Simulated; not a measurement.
# Bi3Pd3Gd3, LDA: a self-consistent calculation at fixed positions

Program: an electronic-structure code (development build), plane waves with its own PAW datasets. The cell is a known structure type with other elements put in, at an estimated volume. It was generated, and needn't be a real material.

## Input

Lengths are in Å, energies in eV and positions fractional. Keys for the starting density, mixing and convergence are left out.

```yaml
crystal:
  lattice:
    - [3.876456, 6.714216, 0.0]
    - [-3.876456, 6.714216, 0.0]
    - [0.0, 0.0, 3.800584]
  atoms:
    - { symbol: Bi, position: [0.245, 0.755, 0.0] }
    - { symbol: Bi, position: [0.755, 0.0, 0.0] }
    - { symbol: Bi, position: [0.0, 0.245, 0.0] }
    - { symbol: Pd, position: [0.0, 0.0, 0.5] }
    - { symbol: Pd, position: [0.3333, 0.3334, 0.0] }
    - { symbol: Pd, position: [0.6667, 0.6666, 0.0] }
    - { symbol: Gd, position: [0.585, 0.415, 0.5] }
    - { symbol: Gd, position: [0.415, 0.0, 0.5] }
    - { symbol: Gd, position: [0.0, 0.585, 0.5] }
kpoints:
  mp_grid: { grid: [3, 3, 5], shift: [0.0, 0.0, 0.5] }
magnetization:
  spin_polarized: false
scf:
  occupations: { method: fermi_dirac, width: 0.0106 }
  lower_state_search: "off"
hamiltonian:
  pseudopotentials: { kind: paw }
  xc: lda
basis:
  ecutwfc: 420
```

## Result

- Free energy: -84157.2340 eV per cell, -9350.8038 eV per atom (its zero depends on the PAW datasets)
- Energy extrapolated to zero smearing: -84157.1930 eV per cell
- Valence electrons: 153
- k-points at the start of the run: 12
- Spin: not polarised

Electrons near each atom are the smooth valence density's integral over a sphere (radii in Å: Bi 1.40, Pd 1.40, Gd 1.40). The spheres may overlap, only waves up to 11 Å⁻¹ are summed, and the values aren't ionic charges.

| Atom | Electrons |
|---|---|
| Bi 1 | 13.06 |
| Bi 2 | 13.06 |
| Bi 3 | 13.06 |
| Pd 4 | 17.67 |
| Pd 5 | 17.34 |
| Pd 6 | 17.34 |
| Gd 7 | 15.93 |
| Gd 8 | 15.93 |
| Gd 9 | 15.93 |

Long-wave Fourier components of the smooth valence density, as its integral over the cell times exp(-iG·r), in electrons:

| h k l | d, Å | Re | Im |
|---|---|---|---|
| 0 1 0 | 6.714 | 2.31 | 0.00 |
| 1 1 0 | 6.714 | 2.32 | 0.00 |
| 1 0 0 | 6.714 | 2.32 | 0.00 |
| 1 -1 0 | 3.877 | 16.3 | -4.74 |
| 1 2 0 | 3.877 | 16.3 | -4.74 |
| 2 1 0 | 3.877 | 16.3 | 4.74 |
| 0 0 1 | 3.801 | 5.49 | 0.00 |
| 0 2 0 | 3.357 | 13.8 | 0.00 |
| 2 2 0 | 3.357 | 13.7 | 0.00 |
| 2 0 0 | 3.357 | 13.7 | 0.00 |
| 0 1 1 | 3.308 | -7.59 | 0.00 |
| 0 1 -1 | 3.308 | -7.59 | 0.00 |
| 1 0 1 | 3.308 | -7.58 | 0.00 |
| 1 0 -1 | 3.308 | -7.58 | 0.00 |

This state isn't known to be the ground state.
